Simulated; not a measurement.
# Mn2O6Ni, PBE: a self-consistent calculation at fixed positions

Program: an electronic-structure code (development build), plane waves with its own PAW datasets. The cell is a known structure type with other elements put in, at an estimated volume. It was generated, and needn't be a real material.

## Input

Lengths are in Å, energies in eV and positions fractional. Keys for the starting density, mixing and convergence are left out.

```yaml
crystal:
  lattice:
    - [0.0, 3.47243794, 0.0]
    - [4.60033564, -1.73621897, 0.0]
    - [2.47532632, 0.0, -6.19818321]
  atoms:
    - { symbol: Mn, position: [0.80514, 0.61028, 0.6564] }
    - { symbol: Mn, position: [0.19486, 0.38972, 0.3436] }
    - { symbol: O, position: [0.9607, 0.9214, 0.7236] }
    - { symbol: O, position: [0.0393, 0.0786, 0.2764] }
    - { symbol: Ni, position: [0.0, 0.0, 0.0] }
    - { symbol: O, position: [0.693, 0.386, 0.4348] }
    - { symbol: O, position: [0.307, 0.614, 0.5652] }
    - { symbol: O, position: [0.6517, 0.3034, 0.8867] }
    - { symbol: O, position: [0.3483, 0.6966, 0.1133] }
kpoints:
  mp_grid: { grid: [6, 4, 3], shift: [0.0, 0.5, 0.5] }
magnetization:
  spin_polarized: false
scf:
  occupations: { method: fermi_dirac, width: 0.0151 }
hamiltonian:
  pseudopotentials: { kind: paw }
  xc: pbe
total_charge: 2
basis:
  ecutwfc: 420
```

## Result

- Free energy: -17052.9726 eV per cell, -1894.7747 eV per atom (its zero depends on the PAW datasets)
- Energy extrapolated to zero smearing: -17052.9701 eV per cell
- Valence electrons: 82
- k-points at the start of the run: 36
- Spin: not polarised

Electrons near each atom are the smooth valence density's integral over a sphere (radii in Å: Mn 1.40, O 0.95, Ni 1.38). The spheres may overlap, only waves up to 11 Å⁻¹ are summed, and the values aren't ionic charges.

| Atom | Electrons |
|---|---|
| Mn 1 | 16.53 |
| Mn 2 | 16.53 |
| O 3 | 5.52 |
| O 4 | 5.52 |
| Ni 5 | 17.14 |
| O 6 | 5.59 |
| O 7 | 5.59 |
| O 8 | 5.51 |
| O 9 | 5.51 |

Long-wave Fourier components of the smooth valence density, as its integral over the cell times exp(-iG·r), in electrons:

| h k l | d, Å | Re | Im |
|---|---|---|---|
| 0 0 1 | 6.198 | -1.93 | 0.00 |
| 0 1 1 | 4.352 | 14.6 | 0.00 |
| 0 1 0 | 4.272 | -5.33 | 0.00 |
| 1 0 0 | 3.217 | 21.2 | 0.00 |
| 1 -1 0 | 3.217 | 21.2 | 0.00 |
| 0 1 2 | 3.118 | 33.4 | 0.00 |
| 0 0 2 | 3.099 | 4.56 | 0.00 |
| 1 0 1 | 3.034 | -12.1 | 0.00 |
| 1 -1 -1 | 3.034 | -12.1 | 0.00 |
| 0 1 -1 | 3.031 | 36.5 | 0.00 |
| 1 0 -1 | 2.705 | 25.1 | 0.00 |
| 1 -1 1 | 2.705 | 25.1 | 0.00 |
| 1 0 2 | 2.406 | 5.39 | 0.00 |
| 1 -1 -2 | 2.406 | 5.39 | 0.00 |

This state isn't known to be the ground state.
